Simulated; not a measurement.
# ClLuO4Bi2, PBE: a self-consistent calculation at fixed positions

Program: an electronic-structure code (development build), plane waves with its own PAW datasets. The cell is a known structure type with other elements put in, at an estimated volume, with no exact symmetry. It was generated, and needn't be a real material.

## Input

Lengths are in Å, energies in eV and positions fractional. Keys for the starting density, mixing and convergence are left out.

```yaml
crystal:
  lattice:
    - [3.92645731, 0.00690885, 0.00282961]
    - [0.00690885, 3.95314616, 0.0008708]
    - [0.00655326, 0.0020174, 9.11982298]
  atoms:
    - { symbol: Cl, position: [0.005289, 0.937079, 0.487842] }
    - { symbol: Lu, position: [0.016239, 0.997164, 0.013488] }
    - { symbol: O, position: [0.497036, 0.015202, 0.852453] }
    - { symbol: O, position: [0.091398, 0.516866, 0.862156] }
    - { symbol: O, position: [0.576587, 0.974712, 0.146659] }
    - { symbol: O, position: [0.992866, 0.502367, 0.14292] }
    - { symbol: Bi, position: [0.536701, 0.540266, 0.732287] }
    - { symbol: Bi, position: [0.473257, 0.47113, 0.284908] }
kpoints:
  mp_grid: { grid: [5, 5, 2], shift: [0.5, 0.0, 0.0] }
magnetization:
  spin_polarized: false
scf:
  occupations: { method: fermi_dirac }
  lower_state_search: "off"
hamiltonian:
  pseudopotentials: { kind: paw }
  xc: pbe
basis:
  ecutwfc: 420
```

## Result

- Free energy: -42879.6466 eV per cell, -5359.9558 eV per atom (its zero depends on the PAW datasets)
- Energy extrapolated to zero smearing: -42879.6466 eV per cell
- Valence electrons: 86
- k-points at the start of the run: 26
- Spin: not polarised

Electrons near each atom are the smooth valence density's integral over a sphere (radii in Å: Cl 1.28, Lu 1.40, O 0.95, Bi 1.40). The spheres may overlap, only waves up to 11 Å⁻¹ are summed, and the values aren't ionic charges.

| Atom | Electrons |
|---|---|
| Cl 1 | 6.17 |
| Lu 2 | 22.95 |
| O 3 | 5.65 |
| O 4 | 5.66 |
| O 5 | 5.66 |
| O 6 | 5.65 |
| Bi 7 | 12.73 |
| Bi 8 | 12.56 |

Long-wave Fourier components of the smooth valence density, as its integral over the cell times exp(-iG·r), in electrons:

| h k l | d, Å | Re | Im |
|---|---|---|---|
| 0 0 1 | 9.120 | 27.1 | -2.33 |
| 0 0 2 | 4.560 | 0.17 | -0.43 |
| 0 1 0 | 3.953 | 4.72 | 3.83 |
| 1 0 0 | 3.926 | 4.74 | -1.80 |
| 0 1 1 | 3.628 | 14.4 | -2.47 |
| 0 1 -1 | 3.627 | 20.6 | 1.10 |
| 1 0 1 | 3.608 | 17.9 | -5.17 |
| 1 0 -1 | 3.604 | 17.2 | 1.16 |
| 0 0 3 | 3.040 | 4.25 | -6.12 |
| 0 1 2 | 2.988 | 35.3 | -3.09 |
| 0 1 -2 | 2.986 | 32.1 | 4.82 |
| 1 0 2 | 2.978 | 40.7 | -7.67 |
| 1 0 -2 | 2.973 | 29.8 | 2.35 |
| 1 1 0 | 2.791 | 16.5 | 3.13 |

This state isn't known to be the ground state.
